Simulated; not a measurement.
# Cr2Li2Bi2, PBEsol: a self-consistent calculation at fixed positions

Program: an electronic-structure code (development build), plane waves with its own PAW datasets. The cell is a known structure type with other elements put in, at an estimated volume. It was generated, and needn't be a real material.

## Input

Lengths are in Å, energies in eV and positions fractional. Keys for the starting density, mixing and convergence are left out.

```yaml
crystal:
  lattice:
    - [4.330984, 0.0, 0.0]
    - [-2.165492, 3.750743, 0.0]
    - [0.0, 0.0, 7.02612]
  atoms:
    - { symbol: Cr, position: [0.3333, 0.6667, 0.0] }
    - { symbol: Cr, position: [0.6666, 0.3333, 0.5] }
    - { symbol: Li, position: [0.0, 0.0, 0.159] }
    - { symbol: Li, position: [0.0, 0.0, 0.659] }
    - { symbol: Bi, position: [0.3333, 0.6667, 0.391] }
    - { symbol: Bi, position: [0.6666, 0.3333, 0.891] }
kpoints:
  mp_grid: { grid: [5, 5, 3], shift: [0.0, 0.0, 0.5] }
magnetization:
  spin_polarized: false
scf:
  occupations: { method: cold, width: 0.1019 }
  lower_state_search: "off"
hamiltonian:
  pseudopotentials: { kind: paw }
  xc: pbesol
basis:
  ecutwfc: 420
```

## Result

- Free energy: -31583.9047 eV per cell, -5263.9841 eV per atom (its zero depends on the PAW datasets)
- Energy extrapolated to zero smearing: -31583.9044 eV per cell
- Valence electrons: 64
- k-points at the start of the run: 24
- Spin: not polarised

Electrons near each atom are the smooth valence density's integral over a sphere (radii in Å: Cr 1.40, Li 1.40, Bi 1.40). The spheres may overlap, only waves up to 11 Å⁻¹ are summed, and the values aren't ionic charges.

| Atom | Electrons |
|---|---|
| Cr 1 | 13.36 |
| Cr 2 | 13.36 |
| Li 3 | 2.76 |
| Li 4 | 2.76 |
| Bi 5 | 13.13 |
| Bi 6 | 13.13 |

Long-wave Fourier components of the smooth valence density, as its integral over the cell times exp(-iG·r), in electrons:

| h k l | d, Å | Re | Im |
|---|---|---|---|
| 0 1 0 | 3.751 | -16.2 | 0.00 |
| 1 0 0 | 3.751 | -16.2 | -0.01 |
| 1 -1 0 | 3.751 | -16.2 | -0.01 |
| 0 0 2 | 3.513 | 22.7 | 14.3 |
| 0 1 1 | 3.309 | 9.59 | 5.56 |
| 0 1 -1 | 3.309 | -9.59 | 5.56 |
| 1 0 1 | 3.309 | -9.59 | -5.56 |
| 1 0 -1 | 3.309 | 9.59 | -5.56 |
| 1 -1 1 | 3.309 | 9.59 | 5.56 |
| 1 -1 -1 | 3.309 | -9.59 | 5.56 |
| 0 1 2 | 2.564 | -11.0 | -9.41 |
| 0 1 -2 | 2.564 | -11.0 | 9.41 |
| 1 0 2 | 2.564 | -11.0 | -9.42 |
| 1 0 -2 | 2.564 | -11.0 | 9.41 |

This state isn't known to be the ground state.
